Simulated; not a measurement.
# ZnF6Sn, r2SCAN: a self-consistent calculation at fixed positions

Program: an electronic-structure code (development build), plane waves with its own PAW datasets. The cell is strained, with displaced atoms. It was generated, and needn't be a real material.

## Input

Lengths are in Å, energies in eV and positions fractional. Keys for the starting density, mixing and convergence are left out.

```yaml
crystal:
  lattice:
    - [5.262599, 0.003559, -0.006365]
    - [-2.628218, 4.536612, 0.00989]
    - [-2.635886, 1.517849, 4.633668]
  atoms:
    - { symbol: Zn, position: [0.482772, 0.500407, 0.482155] }
    - { symbol: F, position: [0.400951, 0.960267, 0.239078] }
    - { symbol: F, position: [0.013942, 0.179775, 0.251809] }
    - { symbol: F, position: [0.773632, 0.558131, 0.220594] }
    - { symbol: F, position: [0.597174, 0.008795, 0.767654] }
    - { symbol: F, position: [0.972109, 0.832776, 0.727245] }
    - { symbol: F, position: [0.192604, 0.435615, 0.771095] }
    - { symbol: Sn, position: [0.997297, 0.974579, 0.977491] }
kpoints:
  mp_grid: { grid: [4, 4, 4], shift: [0.5, 0.5, 0.0] }
magnetization:
  spin_polarized: false
scf:
  occupations: { method: gaussian, width: 0.0143 }
  lower_state_search: "off"
hamiltonian:
  pseudopotentials: { kind: paw }
  xc: r2scan
basis:
  ecutwfc: 500
```

## Result

- Free energy: -14223.6037 eV per cell, -1777.9505 eV per atom (its zero depends on the PAW datasets)
- Energy extrapolated to zero smearing: -14223.6037 eV per cell
- Valence electrons: 68
- k-points at the start of the run: 32
- Spin: not polarised

Electrons near each atom are the smooth valence density's integral over a sphere (radii in Å: Zn 1.40, F 0.96, Sn 1.40). The spheres may overlap, only waves up to 11 Å⁻¹ are summed, and the values aren't ionic charges.

| Atom | Electrons |
|---|---|
| Zn 1 | 10.39 |
| F 2 | 6.74 |
| F 3 | 6.67 |
| F 4 | 6.71 |
| F 5 | 6.75 |
| F 6 | 6.82 |
| F 7 | 6.69 |
| Sn 8 | 13.09 |

Long-wave Fourier components of the smooth valence density, as the integral over the cell of the density times exp(-iG·r), in electrons:

| h k l | d, Å | Re | Im |
|---|---|---|---|
| 0 0 1 | 4.628 | 2.79 | 0.29 |
| 1 -1 -1 | 4.328 | 6.51 | -2.48 |
| 1 0 0 | 4.328 | 5.97 | -0.05 |
| 0 1 0 | 4.310 | 6.90 | 2.31 |
| 1 0 -1 | 3.810 | 14.0 | -1.88 |
| 0 1 1 | 3.804 | 12.4 | 3.84 |
| 1 -1 0 | 3.799 | 16.0 | 1.47 |
| 1 -1 -2 | 2.764 | 22.1 | -4.23 |
| 1 0 1 | 2.760 | 16.5 | 4.20 |
| 0 1 -1 | 2.753 | 18.1 | -1.78 |
| 2 -1 -1 | 2.631 | 1.00 | -0.55 |
| 1 1 0 | 2.624 | 4.99 | 0.60 |
| 1 -2 -1 | 2.621 | -1.68 | -4.32 |
| 0 1 2 | 2.372 | -3.85 | 1.06 |

This state isn't known to be the ground state.
